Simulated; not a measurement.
# GaV4Se8, r2SCAN: a self-consistent calculation at fixed positions

Program: an electronic-structure code (development build), plane waves with its own PAW datasets. The cell matches entry 1526225 of the Crystallography Open Database, at 0.975 times its volume per atom.

## Input

Lengths are in Å, energies in eV and positions fractional. Keys for the starting density, mixing and convergence are left out.

```yaml
crystal:
  lattice:
    - [0.0, 5.024315, 5.024315]
    - [5.024315, 0.0, 5.024315]
    - [5.024315, 5.024315, 0.0]
  atoms:
    - { symbol: Ga, position: [0.0, 0.0, 0.0] }
    - { symbol: V, position: [0.6034, 0.6034, 0.6034] }
    - { symbol: V, position: [0.1898, 0.6034, 0.6034] }
    - { symbol: V, position: [0.6034, 0.6034, 0.1898] }
    - { symbol: V, position: [0.6034, 0.1898, 0.6034] }
    - { symbol: Se, position: [0.3678, 0.3678, 0.3678] }
    - { symbol: Se, position: [0.8966, 0.3678, 0.3678] }
    - { symbol: Se, position: [0.3678, 0.3678, 0.8966] }
    - { symbol: Se, position: [0.3678, 0.8966, 0.3678] }
    - { symbol: Se, position: [0.8637, 0.8637, 0.8637] }
    - { symbol: Se, position: [0.4089, 0.8637, 0.8637] }
    - { symbol: Se, position: [0.8637, 0.8637, 0.4089] }
    - { symbol: Se, position: [0.8637, 0.4089, 0.8637] }
kpoints:
  mp_grid: { grid: [3, 3, 3], shift: [0.0, 0.0, 0.0] }
magnetization:
  spin_polarized: false
scf:
  occupations: { method: fermi_dirac, width: 0.0152 }
  lower_state_search: "off"
hamiltonian:
  pseudopotentials: { kind: paw }
  xc: r2scan
basis:
  ecutwfc: 500
```

## Result

- Free energy: -59294.2309 eV per cell, -4561.0947 eV per atom (its zero depends on the PAW datasets)
- Energy extrapolated to zero smearing: -59294.2262 eV per cell
- Valence electrons: 193
- k-points at the start of the run: 4
- Spin: not polarised

Electrons near each atom are the smooth valence density's integral over a sphere (radii in Å: Ga 1.40, V 1.40, Se 1.40). The spheres may overlap, only waves up to 11 Å⁻¹ are summed, and the values aren't ionic charges.

| Atom | Electrons |
|---|---|
| Ga 1 | 12.27 |
| V 2 | 12.34 |
| V 3 | 12.34 |
| V 4 | 12.34 |
| V 5 | 12.34 |
| Se 6 | 15.24 |
| Se 7 | 15.24 |
| Se 8 | 15.24 |
| Se 9 | 15.24 |
| Se 10 | 15.19 |
| Se 11 | 15.19 |
| Se 12 | 15.19 |
| Se 13 | 15.19 |

Long-wave Fourier components of the smooth valence density, as its integral over the cell times exp(-iG·r), in electrons:

| h k l | d, Å | Re | Im |
|---|---|---|---|
| 0 0 1 | 5.802 | -12.8 | 11.6 |
| 0 1 0 | 5.802 | -12.8 | 11.6 |
| 1 0 0 | 5.802 | -12.8 | 11.6 |
| 1 1 1 | 5.802 | -12.8 | -11.6 |
| 0 1 1 | 5.024 | 10.0 | 0.00 |
| 1 0 1 | 5.024 | 10.0 | 0.00 |
| 1 1 0 | 5.024 | 10.0 | 0.00 |
| 0 1 -1 | 3.553 | 13.7 | 0.00 |
| 1 0 -1 | 3.553 | 13.7 | 0.00 |
| 1 1 2 | 3.553 | 13.7 | 0.00 |
| 1 2 1 | 3.553 | 13.7 | 0.00 |
| 1 -1 0 | 3.553 | 13.7 | 0.00 |
| 2 1 1 | 3.553 | 13.7 | 0.00 |
| 0 1 2 | 3.030 | 16.9 | 10.5 |

This state isn't known to be the ground state.
